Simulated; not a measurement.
# NbMoF6, PBE with spin-orbit coupling: a self-consistent calculation at fixed positions

Program: an electronic-structure code (development build), plane waves with its own PAW datasets. The cell is a known structure type with other elements put in, at an estimated volume. It was generated, and needn't be a real material.

## Input

Lengths are in Å, energies in eV and positions fractional. Keys for the starting density, mixing and convergence are left out.

```yaml
crystal:
  lattice:
    - [0.0, 5.672646, 0.0]
    - [5.672646, 0.0, 0.0]
    - [2.836323, 2.836323, -4.32754]
  atoms:
    - { symbol: Nb, position: [0.0, 0.0, 0.0], spin: 1, spin_axis: [0.48068, 0.48068, -0.73341] }
    - { symbol: Mo, position: [0.5, 0.5, 0.0], spin: -2, spin_axis: [0.48068, 0.48068, -0.73341] }
    - { symbol: F, position: [0.244, 0.244, 0.0] }
    - { symbol: F, position: [0.244, 0.756, 0.0] }
    - { symbol: F, position: [0.756, 0.756, 0.0] }
    - { symbol: F, position: [0.756, 0.244, 0.0] }
    - { symbol: F, position: [0.216, 0.216, 0.568] }
    - { symbol: F, position: [0.784, 0.784, 0.432] }
kpoints:
  mp_grid: { grid: [4, 4, 4], shift: [0.0, 0.0, 0.5] }
magnetization:
  noncollinear: true
  spin_orbit: true
scf:
  occupations: { method: gaussian, width: 0.2049 }
hamiltonian:
  pseudopotentials: { kind: paw_fr }
  xc: pbe
basis:
  ecutwfc: 420
```

## Result

- Free energy: -14362.5228 eV per cell, -1795.3154 eV per atom (its zero depends on the PAW datasets)
- Energy extrapolated to zero smearing: -14362.4825 eV per cell
- Valence electrons: 69
- k-points at the start of the run: 20
- Spin: spinor wavefunctions
- Total spin moment of the cell: about (0.0, 0.0, 2.6) μB

Electrons near each atom are the smooth valence density's integral over a sphere (radii in Å: Nb 1.40, Mo 1.40, F 0.96). The spheres may overlap, only waves up to 11 Å⁻¹ are summed, and the values aren't ionic charges. The spin moments are the program's own, under a smooth weight round each atom that overlaps its neighbours', so an atom can show some of a neighbour's spin and they needn't add up to the total.

| Atom | Electrons | Spin moment (x, y, z), μB |
|---|---|---|
| Nb 1 | 12.37 | 0.00, 0.00, -0.55 |
| Mo 2 | 12.59 | -0.01, -0.01, 2.35 |
| F 3 | 6.79 | 0.00, 0.00, 0.08 |
| F 4 | 6.79 | 0.00, 0.00, 0.08 |
| F 5 | 6.79 | 0.00, 0.00, 0.08 |
| F 6 | 6.79 | 0.00, 0.00, 0.08 |
| F 7 | 6.77 | 0.00, 0.00, 0.06 |
| F 8 | 6.77 | 0.00, 0.00, 0.06 |

Long-wave Fourier components of the smooth valence density, as its integral over the cell times exp(-iG·r), in electrons:

| h k l | d, Å | Re | Im |
|---|---|---|---|
| 0 1 0 | 4.744 | 2.50 | 0.00 |
| 0 1 1 | 4.744 | 2.50 | 0.00 |
| 1 0 0 | 4.744 | 2.50 | 0.00 |
| 1 0 1 | 4.744 | 2.50 | 0.00 |
| 0 0 1 | 4.327 | 32.6 | 0.00 |
| 1 1 1 | 4.011 | 30.5 | 0.00 |
| 1 -1 0 | 4.011 | 30.5 | 0.00 |
| 1 1 0 | 2.942 | 4.29 | 0.00 |
| 1 1 2 | 2.942 | 4.29 | 0.00 |
| 1 -1 1 | 2.942 | 4.29 | 0.00 |
| 1 -1 -1 | 2.942 | 4.29 | 0.00 |
| 0 2 1 | 2.836 | 3.10 | 0.00 |
| 2 0 1 | 2.836 | 3.10 | 0.00 |
| 0 1 2 | 2.572 | -6.04 | 0.00 |

This state isn't known to be the ground state.
